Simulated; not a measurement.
# LiHg3, PBE: a self-consistent calculation at fixed positions

Program: an electronic-structure code (development build), plane waves with its own PAW datasets. The cell is a known structure type with other elements put in, then strained and with its atoms displaced. It was generated, and needn't be a real material.

## Input

Lengths are in Å, energies in eV and positions fractional. Keys for the starting density, mixing and convergence are left out.

```yaml
crystal:
  lattice:
    - [4.237187, -0.03449, -0.011789]
    - [-0.03449, 4.295684, 0.006018]
    - [-0.011789, 0.006018, 4.235041]
  atoms:
    - { symbol: Li, position: [0.963307, 0.036117, 0.984114] }
    - { symbol: Hg, position: [0.988631, 0.542228, 0.57152] }
    - { symbol: Hg, position: [0.503582, 0.959726, 0.548453] }
    - { symbol: Hg, position: [0.481888, 0.568927, 0.996569] }
kpoints:
  mp_grid: { grid: [4, 4, 4], shift: [0.0, 0.0, 0.5] }
magnetization:
  spin_polarized: false
scf:
  occupations: { method: gaussian, width: 0.039 }
  lower_state_search: "off"
hamiltonian:
  pseudopotentials: { kind: paw }
  xc: pbe
basis:
  ecutwfc: 420
```

## Result

- Free energy: -41644.4844 eV per cell, -10411.1211 eV per atom (its zero depends on the PAW datasets)
- Energy extrapolated to zero smearing: -41644.4840 eV per cell
- Valence electrons: 63
- k-points at the start of the run: 32
- Spin: not polarised

Electrons near each atom are the smooth valence density's integral over a sphere (radii in Å: Li 1.40, Hg 1.40). The spheres may overlap, only waves up to 11 Å⁻¹ are summed, and the values aren't ionic charges.

| Atom | Electrons |
|---|---|
| Li 1 | 2.72 |
| Hg 2 | 18.72 |
| Hg 3 | 18.76 |
| Hg 4 | 18.77 |

Long-wave Fourier components of the smooth valence density, as its integral over the cell times exp(-iG·r), in electrons:

| h k l | d, Å | Re | Im |
|---|---|---|---|
| 0 1 0 | 4.295 | -12.0 | 14.1 |
| 1 0 0 | 4.237 | -13.4 | 0.21 |
| 0 0 1 | 4.235 | -11.1 | 12.0 |
| 1 -1 0 | 3.041 | -11.6 | 6.64 |
| 0 1 1 | 3.020 | -12.7 | -2.76 |
| 0 1 -1 | 3.011 | -7.83 | 0.57 |
| 1 0 -1 | 3.003 | -9.47 | -3.67 |
| 1 1 0 | 2.992 | -10.7 | -4.33 |
| 1 0 1 | 2.987 | -10.4 | -0.47 |
| 1 -1 -1 | 2.477 | 28.1 | 13.4 |
| 1 -1 1 | 2.463 | 28.8 | -0.39 |
| 1 1 -1 | 2.446 | 29.8 | 4.20 |
| 1 1 1 | 2.442 | 29.6 | -9.66 |
| 0 2 0 | 2.148 | 21.9 | -7.44 |

This state isn't known to be the ground state.
